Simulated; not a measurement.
# TeAlSb, PBE: a self-consistent calculation at fixed positions

Program: an electronic-structure code (development build), plane waves with its own PAW datasets. The cell is a known structure type with other elements put in, at an estimated volume. It was generated, and needn't be a real material.

## Input

Lengths are in Å, energies in eV and positions fractional. Keys for the starting density, mixing and convergence are left out.

```yaml
crystal:
  lattice:
    - [3.876634, 0.0, 0.0]
    - [-1.938317, 3.357267, 0.0]
    - [0.0, 0.0, 6.096823]
  atoms:
    - { symbol: Te, position: [0.6667, 0.3333, 0.4227] }
    - { symbol: Al, position: [0.3333, 0.6667, 0.7214] }
    - { symbol: Sb, position: [0.0, 0.0, 0.0] }
kpoints:
  mp_grid: { grid: [5, 5, 3], shift: [0.0, 0.0, 0.0] }
magnetization:
  spin_polarized: false
scf:
  occupations: { method: gaussian, width: 0.1 }
  lower_state_search: "off"
hamiltonian:
  pseudopotentials: { kind: paw }
  xc: pbe
basis:
  ecutwfc: 420
```

## Result

- Free energy: -14001.8664 eV per cell, -4667.2888 eV per atom (its zero depends on the PAW datasets)
- Energy extrapolated to zero smearing: -14001.8593 eV per cell
- Valence electrons: 34
- k-points at the start of the run: 24
- Spin: not polarised

Electrons near each atom are the smooth valence density's integral over a sphere (radii in Å: Te 1.40, Al 1.40, Sb 1.40). The spheres may overlap, only waves up to 11 Å⁻¹ are summed, and the values aren't ionic charges.

| Atom | Electrons |
|---|---|
| Te 1 | 14.05 |
| Al 2 | 1.96 |
| Sb 3 | 13.03 |

Long-wave Fourier components of the smooth valence density, as its integral over the cell times exp(-iG·r), in electrons:

| h k l | d, Å | Re | Im |
|---|---|---|---|
| 0 0 1 | 6.097 | 0.34 | -4.46 |
| 1 0 0 | 3.357 | 4.15 | 8.28 |
| 0 1 0 | 3.357 | 4.15 | -8.28 |
| 1 -1 0 | 3.357 | 4.15 | -8.27 |
| 0 0 2 | 3.048 | 13.9 | 7.75 |
| 1 0 1 | 2.941 | 16.8 | -5.06 |
| 1 0 -1 | 2.941 | 8.73 | -8.95 |
| 0 1 1 | 2.941 | 8.73 | 8.95 |
| 0 1 -1 | 2.941 | 16.8 | 5.06 |
| 1 -1 1 | 2.941 | 8.73 | 8.95 |
| 1 -1 -1 | 2.941 | 16.8 | 5.05 |
| 0 1 2 | 2.257 | 9.66 | -6.26 |
| 0 1 -2 | 2.257 | -0.21 | -0.46 |
| 1 0 2 | 2.257 | -0.21 | 0.46 |

This state isn't known to be the ground state.
